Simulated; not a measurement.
# Hg3Y, r2SCAN: a self-consistent calculation at fixed positions

Program: an electronic-structure code (development build), plane waves with its own PAW datasets. The cell is a known structure type with other elements put in, at an estimated volume. It was generated, and needn't be a real material.

## Input

Lengths are in Å, energies in eV and positions fractional. Keys for the starting density, mixing and convergence are left out.

```yaml
crystal:
  lattice:
    - [4.624313, 0.0, 0.0]
    - [0.0, 4.624313, 0.0]
    - [0.0, 0.0, 4.624313]
  atoms:
    - { symbol: Hg, position: [0.0, 0.5, 0.5] }
    - { symbol: Hg, position: [0.5, 0.0, 0.5] }
    - { symbol: Hg, position: [0.5, 0.5, 0.0] }
    - { symbol: "Y", position: [0.0, 0.0, 0.0] }
kpoints:
  mp_grid: { grid: [4, 4, 4], shift: [0.0, 0.0, 0.0] }
magnetization:
  spin_polarized: false
scf:
  occupations: { method: tetrahedron }
  lower_state_search: "off"
hamiltonian:
  pseudopotentials: { kind: paw }
  xc: r2scan
basis:
  ecutwfc: 500
```

## Result

- Free energy: -45344.6025 eV per cell, -11336.1506 eV per atom (its zero depends on the PAW datasets)
- Valence electrons: 71
- k-points at the start of the run: 10
- Spin: not polarised

Electrons near each atom are the smooth valence density's integral over a sphere (radii in Å: Hg 1.40, Y 1.40). The spheres may overlap, only waves up to 11 Å⁻¹ are summed, and the values aren't ionic charges.

| Atom | Electrons |
|---|---|
| Hg 1 | 18.61 |
| Hg 2 | 18.61 |
| Hg 3 | 18.61 |
| Y 4 | 8.73 |

Long-wave Fourier components of the smooth valence density, as the integral over the cell of the density times exp(-iG·r), in electrons:

| h k l | d, Å | Re | Im |
|---|---|---|---|
| 0 0 1 | 4.624 | -8.61 | 0.00 |
| 0 1 0 | 4.624 | -8.61 | 0.00 |
| 1 0 0 | 4.624 | -8.61 | 0.00 |
| 0 1 1 | 3.270 | -7.78 | 0.00 |
| 0 1 -1 | 3.270 | -7.78 | 0.00 |
| 1 0 1 | 3.270 | -7.78 | 0.00 |
| 1 0 -1 | 3.270 | -7.78 | 0.00 |
| 1 1 0 | 3.270 | -7.78 | 0.00 |
| 1 -1 0 | 3.270 | -7.78 | 0.00 |
| 1 1 1 | 2.670 | 38.1 | 0.00 |
| 1 1 -1 | 2.670 | 38.1 | 0.00 |
| 1 -1 1 | 2.670 | 38.1 | 0.00 |
| 1 -1 -1 | 2.670 | 38.1 | 0.00 |
| 0 0 2 | 2.312 | 32.3 | 0.00 |

This state isn't known to be the ground state.
